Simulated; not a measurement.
# AsBO4, a composed functional: a self-consistent calculation at fixed positions

Program: an electronic-structure code (development build), plane waves with its own PAW datasets. The cell is strained, with displaced atoms. It was generated, and needn't be a real material.

## Input

Lengths are in Å, energies in eV and positions fractional. Keys for the starting density, mixing and convergence are left out.

```yaml
crystal:
  lattice:
    - [0.049704, 4.48686, -0.0696]
    - [4.364989, 0.049704, 0.001272]
    - [2.206376, 2.321333, -3.334505]
  atoms:
    - { symbol: As, position: [0.032699, 0.979192, 0.996688] }
    - { symbol: B, position: [0.756305, 0.263812, 0.529363] }
    - { symbol: O, position: [0.380405, 0.312659, 0.725113] }
    - { symbol: O, position: [0.686873, 0.06923, 0.325548] }
    - { symbol: O, position: [0.909842, 0.004359, 0.680459] }
    - { symbol: O, position: [0.022258, 0.592442, 0.288421] }
kpoints:
  mp_grid: { grid: [5, 5, 6], shift: [0.0, 0.0, 0.0] }
magnetization:
  spin_polarized: false
scf:
  occupations: { method: fermi_dirac }
  lower_state_search: "off"
hamiltonian:
  pseudopotentials: { kind: paw }
  xc:
    exchange: { pbe: { weight: 1.0, kappa: 0.969, mu: 0.2782 } }
    correlation: pbe
basis:
  ecutwfc: 420
```

## Result

- Free energy: -7333.7904 eV per cell, -1222.2984 eV per atom (its zero depends on the PAW datasets)
- Energy extrapolated to zero smearing: -7333.7904 eV per cell
- Valence electrons: 42
- k-points at the start of the run: 76
- Spin: not polarised

Electrons near each atom are the smooth valence density's integral over a sphere (radii in Å: As 1.40, B 1.15, O 0.95). The spheres may overlap, only waves up to 11 Å⁻¹ are summed, and the values aren't ionic charges.

| Atom | Electrons |
|---|---|
| As 1 | 17.52 |
| B 2 | 5.05 |
| O 3 | 6.06 |
| O 4 | 5.83 |
| O 5 | 5.94 |
| O 6 | 6.18 |

Long-wave Fourier components of the smooth valence density, as its integral over the cell times exp(-iG·r), in electrons:

| h k l | d, Å | Re | Im |
|---|---|---|---|
| 1 0 1 | 3.764 | 13.3 | -8.89 |
| 1 0 0 | 3.655 | 14.2 | 2.46 |
| 0 1 0 | 3.642 | 14.0 | -4.15 |
| 0 1 1 | 3.638 | 13.5 | 6.68 |
| 0 0 1 | 3.299 | 2.98 | 0.55 |
| 1 1 1 | 3.163 | 8.92 | 0.52 |
| 1 -1 0 | 3.093 | 8.70 | -1.47 |
| 1 1 2 | 2.308 | 8.77 | -12.6 |
| 1 -1 1 | 2.282 | 8.82 | 7.63 |
| 1 1 0 | 2.259 | 7.81 | 10.5 |
| 2 0 1 | 2.242 | -1.90 | -3.31 |
| 1 -1 -1 | 2.231 | 8.03 | -15.2 |
| 0 2 1 | 2.182 | -1.88 | 0.98 |
| 1 0 2 | 2.000 | 4.26 | -1.95 |

This state isn't known to be the ground state.
